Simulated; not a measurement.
# S2TbRb, r2SCAN: a self-consistent calculation at fixed positions

Program: an electronic-structure code (development build), plane waves with its own PAW datasets. The cell is a known structure type with other elements put in, then strained and with its atoms displaced. It was generated, and needn't be a real material.

## Input

Lengths are in Å, energies in eV and positions fractional. Keys for the starting density, mixing and convergence are left out.

```yaml
crystal:
  lattice:
    - [2.000873, 3.436209, -0.083844]
    - [-2.109623, 3.498996, -0.084691]
    - [0.037832, -2.493374, 7.741208]
  atoms:
    - { symbol: S, position: [0.137442, 0.23479, 0.670848] }
    - { symbol: S, position: [0.76264, 0.760219, 0.284652] }
    - { symbol: Tb, position: [0.448661, 0.407543, 0.494511] }
    - { symbol: Rb, position: [0.012039, 0.040681, 0.008541] }
kpoints:
  mp_grid: { grid: [5, 5, 3], shift: [0.0, 0.0, 0.0] }
magnetization:
  spin_polarized: false
scf:
  occupations: { method: fermi_dirac }
  lower_state_search: standard
hamiltonian:
  pseudopotentials: { kind: paw }
  xc: r2scan
basis:
  ecutwfc: 500
```

## Result

- Free energy: -15048.5921 eV per cell, -3762.1480 eV per atom (its zero depends on the PAW datasets)
- Energy extrapolated to zero smearing: -15048.5886 eV per cell
- Valence electrons: 40
- k-points at the start of the run: 38
- Spin: not polarised

Electrons near each atom are the smooth valence density's integral over a sphere (radii in Å: S 1.32, Tb 1.40, Rb 1.40). The spheres may overlap, only waves up to 11 Å⁻¹ are summed, and the values aren't ionic charges.

| Atom | Electrons |
|---|---|
| S 1 | 5.47 |
| S 2 | 5.42 |
| Tb 3 | 16.81 |
| Rb 4 | 7.50 |

Long-wave Fourier components of the smooth valence density, as its integral over the cell times exp(-iG·r), in electrons:

| h k l | d, Å | Re | Im |
|---|---|---|---|
| 0 0 1 | 7.678 | -13.2 | -1.57 |
| 0 0 2 | 3.839 | 13.3 | -1.23 |
| 0 1 0 | 3.527 | -5.34 | -8.34 |
| 1 1 -1 | 3.449 | -4.20 | -11.2 |
| 0 1 -1 | 3.445 | 9.24 | 6.45 |
| 1 0 0 | 3.435 | -4.64 | -3.57 |
| 1 0 -1 | 3.361 | 10.4 | 2.30 |
| 1 1 0 | 3.274 | 6.75 | 6.39 |
| 1 1 -2 | 3.033 | 17.3 | 7.93 |
| 0 1 1 | 3.010 | 18.4 | 6.20 |
| 1 0 1 | 2.951 | 18.2 | 5.16 |
| 0 1 -2 | 2.862 | -2.98 | -6.88 |
| 1 0 -2 | 2.814 | -5.26 | -2.60 |
| 1 1 1 | 2.707 | -0.02 | -8.51 |

This state isn't known to be the ground state.
